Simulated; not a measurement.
# As4Mn4Rb4, PBE: a self-consistent calculation at fixed positions

Program: an electronic-structure code (development build), plane waves with its own PAW datasets. The cell is disordered. It was generated, and needn't be a real material.

## Input

Lengths are in Å, energies in eV and positions fractional. Keys for the starting density, mixing and convergence are left out.

```yaml
crystal:
  lattice:
    - [7.120183, 1.023557, -0.238145]
    - [-0.241135, 6.235191, 0.179969]
    - [0.243627, 0.975237, 7.098985]
  atoms:
    - { symbol: As, position: [0.074426, 0.925905, 0.172292] }
    - { symbol: As, position: [0.690409, 0.702223, 0.620411] }
    - { symbol: As, position: [0.195721, 0.204891, 0.631713] }
    - { symbol: As, position: [0.307332, 0.307898, 0.001424] }
    - { symbol: Mn, position: [0.950016, 0.225111, 0.895039] }
    - { symbol: Mn, position: [0.946396, 0.964362, 0.559283] }
    - { symbol: Mn, position: [0.593309, 0.206328, 0.797915] }
    - { symbol: Mn, position: [0.863549, 0.773995, 0.910705] }
    - { symbol: Rb, position: [0.957912, 0.42145, 0.275467] }
    - { symbol: Rb, position: [0.653266, 0.00211, 0.229178] }
    - { symbol: Rb, position: [0.369992, 0.788751, 0.892191] }
    - { symbol: Rb, position: [0.437676, 0.500854, 0.375603] }
kpoints:
  mp_grid: { grid: [3, 3, 3], shift: [0.5, 0.0, 0.5] }
magnetization:
  spin_polarized: false
scf:
  occupations: { method: fermi_dirac }
  lower_state_search: "off"
hamiltonian:
  pseudopotentials: { kind: paw }
  xc: pbe
basis:
  ecutwfc: 420
```

## Result

- Free energy: -48078.4905 eV per cell, -4006.5409 eV per atom (its zero depends on the PAW datasets)
- Energy extrapolated to zero smearing: -48078.0684 eV per cell
- Valence electrons: 156
- k-points at the start of the run: 14
- Spin: not polarised

Electrons near each atom are the smooth valence density's integral over a sphere (radii in Å: As 1.40, Mn 1.40, Rb 1.40). The spheres may overlap, only waves up to 11 Å⁻¹ are summed, and the values aren't ionic charges.

| Atom | Electrons |
|---|---|
| As 1 | 13.96 |
| As 2 | 13.96 |
| As 3 | 13.95 |
| As 4 | 13.92 |
| Mn 5 | 14.13 |
| Mn 6 | 14.11 |
| Mn 7 | 14.00 |
| Mn 8 | 14.07 |
| Rb 9 | 7.55 |
| Rb 10 | 7.57 |
| Rb 11 | 7.58 |
| Rb 12 | 7.53 |

Long-wave Fourier components of the smooth valence density, as its integral over the cell times exp(-iG·r), in electrons:

| h k l | d, Å | Re | Im |
|---|---|---|---|
| 1 0 0 | 7.159 | 21.8 | 7.55 |
| 0 0 1 | 7.074 | 15.2 | 26.2 |
| 0 1 0 | 6.127 | 23.6 | -13.1 |
| 0 1 1 | 5.054 | 11.7 | -5.25 |
| 1 0 1 | 5.041 | -9.57 | -12.3 |
| 1 0 -1 | 5.023 | 15.4 | -2.05 |
| 1 1 0 | 4.906 | -3.60 | 8.43 |
| 1 -1 0 | 4.439 | 46.6 | 2.32 |
| 1 1 1 | 4.306 | 2.45 | -1.14 |
| 0 1 -1 | 4.300 | -9.29 | -14.3 |
| 1 -1 -1 | 3.971 | -14.3 | -16.3 |
| 1 1 -1 | 3.803 | -5.37 | 22.2 |
| 2 0 0 | 3.579 | 8.20 | 4.83 |
| 1 -1 1 | 3.579 | -15.2 | 7.56 |

This state isn't known to be the ground state.
